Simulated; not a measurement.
# WB2, PBE with spin-orbit coupling: a self-consistent calculation at fixed positions

Program: an electronic-structure code (development build), plane waves with its own PAW datasets. The cell is a known structure type with other elements put in, then strained and with its atoms displaced. It was generated, and needn't be a real material.

## Input

Lengths are in Å, energies in eV and positions fractional. Keys for the starting density, mixing and convergence are left out.

```yaml
crystal:
  lattice:
    - [-0.044997, 2.846596, -0.035421]
    - [2.635971, -0.044997, 0.007537]
    - [1.286241, 1.444249, -3.348109]
  atoms:
    - { symbol: W, position: [0.092263, 0.931531, 0.005274], spin: 1, spin_axis: [0.33266, 0.37353, -0.86592] }
    - { symbol: B, position: [0.334238, 0.378808, 0.29154] }
    - { symbol: B, position: [0.679858, 0.722755, 0.599422] }
kpoints:
  mp_grid: { grid: [7, 7, 5], shift: [0.5, 0.0, 0.5] }
magnetization:
  noncollinear: true
  spin_orbit: true
scf:
  occupations: { method: fermi_dirac }
hamiltonian:
  pseudopotentials: { kind: paw_fr }
  xc: pbe
basis:
  ecutwfc: 420
```

## Result

- Free energy: -10716.8457 eV per cell, -3572.2819 eV per atom (its zero depends on the PAW datasets)
- Energy extrapolated to zero smearing: -10716.8227 eV per cell
- Valence electrons: 20
- k-points at the start of the run: 245
- Spin: spinor wavefunctions, with every site's spin moment under 0.01 μB

Electrons near each atom are the smooth valence density's integral over a sphere (radii in Å: W 1.40, B 1.15). The spheres may overlap, only waves up to 11 Å⁻¹ are summed, and the values aren't ionic charges.

| Atom | Electrons |
|---|---|
| W 1 | 13.88 |
| B 2 | 3.66 |
| B 3 | 3.34 |

Long-wave Fourier components of the smooth valence density, as its integral over the cell times exp(-iG·r), in electrons:

| h k l | d, Å | Re | Im |
|---|---|---|---|
| 0 0 1 | 3.333 | 6.61 | -0.99 |
| 1 0 1 | 2.641 | 4.15 | -4.06 |
| 1 0 0 | 2.593 | 4.15 | -3.43 |
| 0 1 0 | 2.455 | 4.28 | 2.75 |
| 0 1 1 | 2.446 | 4.35 | 2.22 |
| 1 -1 0 | 1.966 | 2.95 | -2.81 |
| 1 1 1 | 1.902 | 4.33 | -0.64 |
| 1 0 2 | 1.773 | 2.75 | -1.28 |
| 1 0 -1 | 1.730 | 2.81 | -1.65 |
| 1 -1 1 | 1.709 | 1.18 | -2.39 |
| 0 1 -1 | 1.703 | 2.63 | 0.79 |
| 0 1 2 | 1.695 | 2.81 | 1.11 |
| 1 -1 -1 | 1.677 | 1.27 | -2.00 |
| 0 0 2 | 1.667 | 2.27 | -0.22 |

This state isn't known to be the ground state.
